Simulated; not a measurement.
# Na6V2Se6O2, a composed functional: a self-consistent calculation at fixed positions

Program: an electronic-structure code (development build), plane waves with its own PAW datasets. The cell is a known structure type with other elements put in, then strained and with its atoms displaced. It was generated, and needn't be a real material.

## Input

Lengths are in Å, energies in eV and positions fractional. Keys for the starting density, mixing and convergence are left out.

```yaml
crystal:
  lattice:
    - [4.848982, 6.001571, 0.162047]
    - [4.869403, -6.018144, -0.047733]
    - [-0.069584, -0.103631, -6.311171]
  atoms:
    - { symbol: Na, position: [0.888257, 0.112217, 0.995153] }
    - { symbol: Na, position: [0.130097, 0.882303, 0.498271] }
    - { symbol: Na, position: [0.418018, 0.17243, 0.02566] }
    - { symbol: Na, position: [0.589042, 0.832889, 0.527962] }
    - { symbol: Na, position: [0.831971, 0.583139, 0.039385] }
    - { symbol: Na, position: [0.181528, 0.410675, 0.522712] }
    - { symbol: V, position: [0.699297, 0.282359, 0.423968] }
    - { symbol: V, position: [0.298766, 0.709406, 0.930908] }
    - { symbol: Se, position: [0.891866, 0.119325, 0.508789] }
    - { symbol: Se, position: [0.117343, 0.886379, 0.017865] }
    - { symbol: Se, position: [0.569204, 0.816163, 0.033939] }
    - { symbol: Se, position: [0.42638, 0.180582, 0.539994] }
    - { symbol: Se, position: [0.189493, 0.421675, 0.041006] }
    - { symbol: Se, position: [0.808836, 0.567305, 0.542357] }
    - { symbol: O, position: [0.693482, 0.294862, 0.133192] }
    - { symbol: O, position: [0.300805, 0.695773, 0.637602] }
kpoints:
  mp_grid: { grid: [3, 3, 3], shift: [0.5, 0.5, 0.5] }
magnetization:
  spin_polarized: false
scf:
  occupations: { method: gaussian, width: 0.0324 }
  lower_state_search: "off"
hamiltonian:
  pseudopotentials: { kind: paw }
  xc: { exchange: r2scan, correlation: pbe }
basis:
  ecutwfc: 500
```

## Result

- Free energy: -48785.4847 eV per cell, -3049.0928 eV per atom (its zero depends on the PAW datasets)
- Energy extrapolated to zero smearing: -48785.4847 eV per cell
- Valence electrons: 188
- k-points at the start of the run: 14
- Spin: not polarised

Electrons near each atom are the smooth valence density's integral over a sphere (radii in Å: Na 1.40, V 1.40, Se 1.40, O 0.95). The spheres may overlap, only waves up to 11 Å⁻¹ are summed, and the values aren't ionic charges.

| Atom | Electrons |
|---|---|
| Na 1 | 8.25 |
| Na 2 | 8.28 |
| Na 3 | 8.31 |
| Na 4 | 8.25 |
| Na 5 | 8.25 |
| Na 6 | 8.26 |
| V 7 | 12.83 |
| V 8 | 12.81 |
| Se 9 | 15.27 |
| Se 10 | 15.23 |
| Se 11 | 15.24 |
| Se 12 | 15.19 |
| Se 13 | 15.12 |
| Se 14 | 15.11 |
| O 15 | 5.64 |
| O 16 | 5.63 |

Long-wave Fourier components of the smooth valence density, as its integral over the cell times exp(-iG·r), in electrons:

| h k l | d, Å | Re | Im |
|---|---|---|---|
| 0 1 0 | 7.570 | 5.04 | -1.67 |
| 1 0 0 | 7.540 | 0.90 | -1.82 |
| 0 0 1 | 6.307 | 0.27 | -1.07 |
| 1 -1 0 | 6.007 | -18.6 | 0.16 |
| 1 0 -1 | 4.934 | -12.3 | -24.8 |
| 1 1 0 | 4.858 | 7.06 | -1.21 |
| 0 1 1 | 4.854 | -13.3 | 26.5 |
| 0 1 -1 | 4.837 | 13.4 | 26.6 |
| 1 0 1 | 4.747 | 12.4 | -26.6 |
| 1 -1 -1 | 4.426 | 4.87 | 15.3 |
| 1 -1 1 | 4.278 | -4.10 | 15.7 |
| 1 1 -1 | 3.892 | -1.21 | 0.88 |
| 1 1 1 | 3.807 | 1.51 | -0.36 |
| 0 2 0 | 3.785 | -22.8 | -0.15 |

This state isn't known to be the ground state.
